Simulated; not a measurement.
# Lu2As2O8, r2SCAN: a self-consistent calculation at fixed positions

Program: an electronic-structure code (development build), plane waves with its own PAW datasets. The cell is a known structure type with other elements put in, then strained and with its atoms displaced. It was generated, and needn't be a real material.

## Input

Lengths are in Å, energies in eV and positions fractional. Keys for the starting density, mixing and convergence are left out.

```yaml
crystal:
  lattice:
    - [-3.400416, 3.455752, 3.094605]
    - [3.424294, -3.43234, 3.095125]
    - [3.426761, 3.458685, -3.068463]
  atoms:
    - { symbol: Lu, position: [0.876196, 0.125499, 0.752032] }
    - { symbol: Lu, position: [0.123211, 0.87811, 0.245524] }
    - { symbol: As, position: [0.626359, 0.378416, 0.252234] }
    - { symbol: As, position: [0.376354, 0.625953, 0.749203] }
    - { symbol: O, position: [0.631446, 0.202396, 0.436024] }
    - { symbol: O, position: [0.202909, 0.267779, 0.566336] }
    - { symbol: O, position: [0.266571, 0.204178, 0.068274] }
    - { symbol: O, position: [0.197135, 0.628712, 0.929981] }
    - { symbol: O, position: [0.367925, 0.800286, 0.57036] }
    - { symbol: O, position: [0.797728, 0.367001, 0.062499] }
    - { symbol: O, position: [0.732067, 0.805751, 0.928526] }
    - { symbol: O, position: [0.803491, 0.735333, 0.433504] }
kpoints:
  mp_grid: { grid: [4, 4, 4], shift: [0.0, 0.0, 0.5] }
magnetization:
  spin_polarized: false
scf:
  occupations: { method: fermi_dirac }
  lower_state_search: "off"
hamiltonian:
  pseudopotentials: { kind: paw }
  xc: r2scan
basis:
  ecutwfc: 500
```

## Result

- Free energy: -43775.2473 eV per cell, -3647.9373 eV per atom (its zero depends on the PAW datasets)
- Energy extrapolated to zero smearing: -43775.2473 eV per cell
- Valence electrons: 128
- k-points at the start of the run: 32
- Spin: not polarised

Electrons near each atom are the smooth valence density's integral over a sphere (radii in Å: Lu 1.40, As 1.40, O 0.95). The spheres may overlap, only waves up to 11 Å⁻¹ are summed, and the values aren't ionic charges.

| Atom | Electrons |
|---|---|
| Lu 1 | 23.00 |
| Lu 2 | 22.96 |
| As 3 | 17.15 |
| As 4 | 17.37 |
| O 5 | 5.88 |
| O 6 | 5.90 |
| O 7 | 5.88 |
| O 8 | 5.91 |
| O 9 | 5.91 |
| O 10 | 5.89 |
| O 11 | 5.91 |
| O 12 | 5.90 |

Long-wave Fourier components of the smooth valence density, as its integral over the cell times exp(-iG·r), in electrons:

| h k l | d, Å | Re | Im |
|---|---|---|---|
| 0 0 1 | 4.885 | 0.55 | 0.56 |
| 1 -1 0 | 4.848 | 1.01 | 0.14 |
| 1 0 0 | 4.629 | 10.8 | 0.15 |
| 0 1 0 | 4.610 | 10.6 | -0.33 |
| 0 1 -1 | 4.595 | -9.57 | 0.15 |
| 1 0 -1 | 4.575 | 11.3 | 0.12 |
| 1 -1 1 | 3.457 | -64.8 | -0.73 |
| 1 -1 -1 | 3.425 | 64.2 | 1.16 |
| 1 1 -1 | 3.095 | 0.63 | -0.02 |
| 1 0 1 | 2.780 | 0.78 | -0.38 |
| 0 1 1 | 2.768 | 0.22 | 0.01 |
| 2 -1 0 | 2.759 | 0.75 | -0.61 |
| 0 1 -2 | 2.758 | -1.29 | -0.04 |
| 1 -2 1 | 2.752 | -0.79 | 0.10 |

This state isn't known to be the ground state.
